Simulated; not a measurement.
# Ge2Cd2P4Na2TeC2, r2SCAN: a self-consistent calculation at fixed positions

Program: an electronic-structure code (development build), plane waves with its own PAW datasets. The cell is a stack of two films. It was generated, and needn't be a real material.

## Input

Lengths are in Å, energies in eV and positions fractional. Keys for the starting density, mixing and convergence are left out.

```yaml
crystal:
  lattice:
    - [5.356314, 0.007979, 0.005453]
    - [-2.250889, 5.374611, -0.020588]
    - [0.010424, -0.034737, 10.270396]
  atoms:
    - { symbol: Ge, position: [0.283153, 0.080568, 0.043125] }
    - { symbol: Ge, position: [0.193673, 0.90848, 0.472295] }
    - { symbol: Cd, position: [0.892763, 0.297913, 0.316929] }
    - { symbol: Cd, position: [0.561436, 0.677607, 0.193473] }
    - { symbol: P, position: [0.123871, 0.213102, 0.546732] }
    - { symbol: P, position: [0.200103, 0.390116, 0.086077] }
    - { symbol: P, position: [0.478503, 0.009079, 0.256609] }
    - { symbol: P, position: [0.818758, 0.639857, 0.402804] }
    - { symbol: Na, position: [0.670265, 0.883942, 0.946802] }
    - { symbol: Na, position: [0.374885, 0.144354, 0.766458] }
    - { symbol: Te, position: [0.036663, 0.518251, 0.876622] }
    - { symbol: C, position: [0.741978, 0.841653, 0.65125] }
    - { symbol: C, position: [0.797541, 0.729651, 0.729908] }
kpoints:
  mp_grid: { grid: [4, 4, 2], shift: [0.5, 0.0, 0.0] }
magnetization:
  spin_polarized: false
scf:
  occupations: { method: fermi_dirac }
  lower_state_search: "off"
hamiltonian:
  pseudopotentials: { kind: paw }
  xc: r2scan
basis:
  ecutwfc: 500
```

## Result

- Free energy: -38644.6898 eV per cell, -2972.6684 eV per atom (its zero depends on the PAW datasets)
- Energy extrapolated to zero smearing: -38644.6266 eV per cell
- Valence electrons: 130
- k-points at the start of the run: 16
- Spin: not polarised

Electrons near each atom are the smooth valence density's integral over a sphere (radii in Å: Ge 1.40, Cd 1.40, P 1.39, Na 1.40, Te 1.40, C 1.06). The spheres may overlap, only waves up to 11 Å⁻¹ are summed, and the values aren't ionic charges.

| Atom | Electrons |
|---|---|
| Ge 1 | 13.11 |
| Ge 2 | 13.27 |
| Cd 3 | 18.97 |
| Cd 4 | 19.09 |
| P 5 | 4.40 |
| P 6 | 4.97 |
| P 7 | 4.78 |
| P 8 | 4.68 |
| Na 9 | 8.28 |
| Na 10 | 8.20 |
| Te 11 | 14.04 |
| C 12 | 4.33 |
| C 13 | 4.42 |

Long-wave Fourier components of the smooth valence density, as its integral over the cell times exp(-iG·r), in electrons:

| h k l | d, Å | Re | Im |
|---|---|---|---|
| 0 0 1 | 10.270 | 11.3 | -20.7 |
| 0 1 0 | 5.378 | 6.33 | 3.36 |
| 0 0 2 | 5.135 | -6.17 | 13.5 |
| 1 0 0 | 4.944 | 4.75 | -3.87 |
| 0 1 -1 | 4.778 | -3.70 | -2.88 |
| 0 1 1 | 4.751 | -7.59 | 7.49 |
| 1 -1 0 | 4.636 | -2.56 | 0.87 |
| 1 0 -1 | 4.456 | -24.5 | -11.3 |
| 1 0 1 | 4.453 | -4.43 | 3.87 |
| 1 -1 1 | 4.233 | 20.1 | 10.7 |
| 1 -1 -1 | 4.217 | -11.9 | 8.70 |
| 0 1 -2 | 3.727 | 10.3 | 12.8 |
| 0 1 2 | 3.701 | 30.6 | -4.64 |
| 1 0 -2 | 3.563 | 17.8 | -50.2 |

This state isn't known to be the ground state.
